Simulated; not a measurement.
# MnSb2O6F, r2SCAN: a self-consistent calculation at fixed positions

Program: an electronic-structure code (development build), plane waves with its own PAW datasets. The cell is a crystal's, with a point defect. It was generated, and needn't be a real material.

## Input

Lengths are in Å, energies in eV and positions fractional. Keys for the starting density, mixing and convergence are left out.

```yaml
crystal:
  lattice:
    - [5.341328, -0.0074, 0.014774]
    - [-2.677067, 4.618699, -0.018099]
    - [0.013231, -0.011078, 4.808302]
  atoms:
    - { symbol: Mn, position: [0.007382, 0.998785, 0.009242] }
    - { symbol: Sb, position: [0.343543, 0.682206, 0.488908] }
    - { symbol: Sb, position: [0.675966, 0.343881, 0.50269] }
    - { symbol: O, position: [0.363673, 0.995866, 0.265764] }
    - { symbol: O, position: [0.99781, 0.353948, 0.266178] }
    - { symbol: O, position: [0.658819, 0.641404, 0.280664] }
    - { symbol: O, position: [0.993434, 0.638616, 0.737459] }
    - { symbol: O, position: [0.645435, 0.998895, 0.733751] }
    - { symbol: O, position: [0.365344, 0.360417, 0.722956] }
    - { symbol: F, position: [0.445211, 0.787374, 0.017906] }
kpoints:
  mp_grid: { grid: [4, 4, 4], shift: [0.5, 0.5, 0.5] }
magnetization:
  spin_polarized: false
scf:
  occupations: { method: cold, width: 0.0325 }
  lower_state_search: "off"
hamiltonian:
  pseudopotentials: { kind: paw }
  xc: r2scan
basis:
  ecutwfc: 500
```

## Result

- Free energy: -21111.4544 eV per cell, -2111.1454 eV per atom (its zero depends on the PAW datasets)
- Energy extrapolated to zero smearing: -21111.4544 eV per cell
- Valence electrons: 88
- k-points at the start of the run: 32
- Spin: not polarised

Electrons near each atom are the smooth valence density's integral over a sphere (radii in Å: Mn 1.40, Sb 1.40, O 0.95, F 0.96). The spheres may overlap, only waves up to 11 Å⁻¹ are summed, and the values aren't ionic charges.

| Atom | Electrons |
|---|---|
| Mn 1 | 13.72 |
| Sb 2 | 13.54 |
| Sb 3 | 13.74 |
| O 4 | 5.73 |
| O 5 | 5.69 |
| O 6 | 5.76 |
| O 7 | 5.70 |
| O 8 | 5.69 |
| O 9 | 5.69 |
| F 10 | 6.74 |

Long-wave Fourier components of the smooth valence density, as its integral over the cell times exp(-iG·r), in electrons:

| h k l | d, Å | Re | Im |
|---|---|---|---|
| 0 0 1 | 4.808 | -8.10 | -2.01 |
| 1 -1 0 | 4.628 | -5.32 | 3.89 |
| 1 0 0 | 4.617 | -7.35 | -1.03 |
| 0 1 0 | 4.615 | -0.04 | 7.16 |
| 1 -1 1 | 3.346 | 17.8 | 4.80 |
| 0 1 -1 | 3.337 | 20.4 | 5.77 |
| 1 0 1 | 3.334 | 14.7 | -3.38 |
| 1 0 -1 | 3.326 | 16.4 | -3.22 |
| 1 -1 -1 | 3.323 | 15.5 | 4.07 |
| 0 1 1 | 3.322 | 23.0 | 4.07 |
| 2 -1 0 | 2.671 | 18.1 | -3.99 |
| 1 -2 0 | 2.669 | 16.0 | 5.36 |
| 1 1 0 | 2.663 | 13.5 | -7.69 |
| 0 0 2 | 2.404 | 6.41 | -1.06 |

This state isn't known to be the ground state.
